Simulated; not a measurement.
# O12Bi4Ag4, a composed functional: a self-consistent calculation at fixed positions

Program: an electronic-structure code (development build), plane waves with its own PAW datasets. The cell is strained, with displaced atoms. It was generated, and needn't be a real material.

## Input

Lengths are in Å, energies in eV and positions fractional. Keys for the starting density, mixing and convergence are left out.

```yaml
crystal:
  lattice:
    - [5.764869, 3.25914, -5.457617]
    - [-2.882659, 4.97501, 0.052075]
    - [2.802103, 1.669102, 5.397234]
  atoms:
    - { symbol: O, position: [0.371549, 0.338539, 0.171895] }
    - { symbol: O, position: [0.862667, 0.8492, 0.647455] }
    - { symbol: O, position: [0.257737, 0.777349, 0.06282] }
    - { symbol: O, position: [0.783851, 0.268068, 0.577838] }
    - { symbol: O, position: [0.086599, 0.39392, 0.822969] }
    - { symbol: O, position: [0.575194, 0.906111, 0.355921] }
    - { symbol: O, position: [0.091185, 0.180659, 0.357842] }
    - { symbol: O, position: [0.642351, 0.688273, 0.820778] }
    - { symbol: O, position: [0.246417, 0.730569, 0.485689] }
    - { symbol: O, position: [0.737933, 0.211584, 0.978129] }
    - { symbol: O, position: [0.4152, 0.125841, 0.613926] }
    - { symbol: O, position: [0.915959, 0.652493, 0.147004] }
    - { symbol: Bi, position: [0.146132, 0.516447, 0.17807] }
    - { symbol: Bi, position: [0.645512, 0.028462, 0.666678] }
    - { symbol: Bi, position: [0.368181, 0.994805, 0.311675] }
    - { symbol: Bi, position: [0.868006, 0.4852, 0.803578] }
    - { symbol: Ag, position: [0.379203, 0.548215, 0.747678] }
    - { symbol: Ag, position: [0.86577, 0.958986, 0.277103] }
    - { symbol: Ag, position: [0.144173, 0.990312, 0.727843] }
    - { symbol: Ag, position: [0.650325, 0.495883, 0.236527] }
kpoints:
  mp_grid: { grid: [2, 3, 3], shift: [0.0, 0.0, 0.5] }
magnetization:
  spin_polarized: false
scf:
  occupations: { method: methfessel_paxton, width: 0.0128 }
  lower_state_search: "off"
hamiltonian:
  pseudopotentials: { kind: paw }
  xc: { exchange: r2scan, correlation: pbesol }
basis:
  ecutwfc: 500
```

## Result

- Free energy: -86970.1508 eV per cell, -4348.5075 eV per atom (its zero depends on the PAW datasets)
- Energy extrapolated to zero smearing: -86970.1508 eV per cell
- Valence electrons: 208
- k-points at the start of the run: 10
- Spin: not polarised

Electrons near each atom are the smooth valence density's integral over a sphere (radii in Å: O 0.95, Bi 1.40, Ag 1.40). The spheres may overlap, only waves up to 11 Å⁻¹ are summed, and the values aren't ionic charges.

| Atom | Electrons |
|---|---|
| O 1 | 5.61 |
| O 2 | 5.61 |
| O 3 | 5.75 |
| O 4 | 5.85 |
| O 5 | 5.68 |
| O 6 | 5.87 |
| O 7 | 5.49 |
| O 8 | 5.59 |
| O 9 | 5.63 |
| O 10 | 5.57 |
| O 11 | 5.73 |
| O 12 | 5.66 |
| Bi 13 | 12.91 |
| Bi 14 | 13.18 |
| Bi 15 | 13.29 |
| Bi 16 | 13.06 |
| Ag 17 | 17.87 |
| Ag 18 | 17.96 |
| Ag 19 | 17.79 |
| Ag 20 | 17.76 |

Long-wave Fourier components of the smooth valence density, as its integral over the cell times exp(-iG·r), in electrons:

| h k l | d, Å | Re | Im |
|---|---|---|---|
| 1 0 0 | 8.490 | 0.94 | 2.51 |
| 0 0 1 | 6.239 | -8.92 | 0.80 |
| 0 1 0 | 5.749 | 2.58 | 8.43 |
| 1 0 -1 | 5.416 | 3.01 | -0.40 |
| 1 -1 0 | 4.787 | 0.31 | -0.04 |
| 1 1 0 | 4.734 | 11.2 | 0.94 |
| 1 0 1 | 4.712 | 16.1 | 0.39 |
| 0 1 1 | 4.253 | -30.9 | 0.47 |
| 2 0 0 | 4.245 | -26.4 | 4.05 |
| 0 1 -1 | 4.202 | -36.4 | 3.02 |
| 1 -1 -1 | 3.979 | 4.70 | 3.12 |
| 1 1 -1 | 3.907 | -7.73 | -7.35 |
| 2 0 -1 | 3.773 | -3.97 | -3.18 |
| 1 1 1 | 3.649 | 7.50 | 7.21 |

This state isn't known to be the ground state.
